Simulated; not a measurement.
# S4Ni6Bi4, r2SCAN +U: a self-consistent calculation at fixed positions

Program: an electronic-structure code (development build), plane waves with its own PAW datasets. The cell is a known structure type with other elements put in, at an estimated volume. It was generated, and needn't be a real material.

## Input

Lengths are in Å, energies in eV and positions fractional. Keys for the starting density, mixing and convergence are left out.

```yaml
crystal:
  lattice:
    - [5.524593, 4.030236, 0.0]
    - [5.524593, -4.030236, 0.0]
    - [-0.062068, -4.030236, -5.808866]
  atoms:
    - { symbol: S, position: [0.4998, 0.7435, 0.1901] }
    - { symbol: S, position: [0.0664, 0.6903, 0.8099] }
    - { symbol: S, position: [0.5002, 0.2565, 0.8099] }
    - { symbol: S, position: [0.9336, 0.3097, 0.1901] }
    - { symbol: Ni, position: [0.0, 0.0, 0.5], spin: 2.0 }
    - { symbol: Ni, position: [0.5, 0.5, 0.5], spin: 2.0 }
    - { symbol: Bi, position: [0.5157, 0.2177, 0.298] }
    - { symbol: Bi, position: [0.4843, 0.7823, 0.702] }
    - { symbol: Ni, position: [0.2276, 0.018, 0.2096], spin: 2.0 }
    - { symbol: Ni, position: [0.7724, 0.982, 0.7904], spin: 2.0 }
    - { symbol: Bi, position: [0.994, 0.2509, 0.7431] }
    - { symbol: Bi, position: [0.006, 0.7491, 0.2569] }
    - { symbol: Ni, position: [0.7737, 0.7263, 0.5], spin: 2.0 }
    - { symbol: Ni, position: [0.2263, 0.2737, 0.5], spin: 2.0 }
kpoints:
  mp_grid: { grid: [3, 3, 3], shift: [0.5, 0.5, 0.5] }
magnetization:
  spin_polarized: true
scf:
  occupations: { method: fermi_dirac }
hamiltonian:
  pseudopotentials: { kind: paw }
  xc: r2scan
  hubbard:
    sites: [{ species: Ni, l: d, u_eff: 2.35 }]
    projectors: all-electron-ortho-atomic
basis:
  ecutwfc: 500
```

## Result

- Free energy: -88336.9378 eV per cell, -6309.7813 eV per atom (its zero depends on the PAW datasets)
- Energy extrapolated to zero smearing: -88336.8713 eV per cell
- Valence electrons: 192
- k-points at the start of the run: 10
- Spin: collinear, with every site's spin moment under 0.01 μB

Electrons near each atom are the smooth valence density's integral over a sphere (radii in Å: S 1.32, Ni 1.38, Bi 1.40). The spheres may overlap, only waves up to 11 Å⁻¹ are summed, and the values aren't ionic charges.

| Atom | Electrons |
|---|---|
| S 1 | 5.36 |
| S 2 | 5.36 |
| S 3 | 5.36 |
| S 4 | 5.36 |
| Ni 5 | 17.82 |
| Ni 6 | 17.82 |
| Bi 7 | 12.77 |
| Bi 8 | 12.77 |
| Ni 9 | 17.81 |
| Ni 10 | 17.81 |
| Bi 11 | 12.81 |
| Bi 12 | 12.81 |
| Ni 13 | 17.84 |
| Ni 14 | 17.84 |

Long-wave Fourier components of the smooth valence density, as its integral over the cell times exp(-iG·r), in electrons:

| h k l | d, Å | Re | Im |
|---|---|---|---|
| 0 0 1 | 5.809 | -59.2 | 0.00 |
| 0 1 0 | 5.696 | 28.8 | 0.00 |
| 1 0 -1 | 5.696 | 28.8 | 0.00 |
| 0 1 1 | 5.665 | 8.84 | 0.00 |
| 1 0 0 | 5.665 | 8.84 | 0.00 |
| 1 1 0 | 5.524 | -0.04 | 0.00 |
| 1 -1 -1 | 4.030 | -2.49 | 0.00 |
| 1 1 -1 | 4.025 | 5.15 | 0.00 |
| 1 1 1 | 3.982 | -3.14 | 0.00 |
| 0 1 -1 | 3.338 | 11.1 | 0.00 |
| 1 0 -2 | 3.338 | 11.1 | 0.00 |
| 0 1 2 | 3.319 | -23.2 | 0.00 |
| 1 0 1 | 3.319 | -23.2 | 0.00 |
| 1 -1 0 | 3.311 | 53.0 | 0.00 |

This state isn't known to be the ground state.
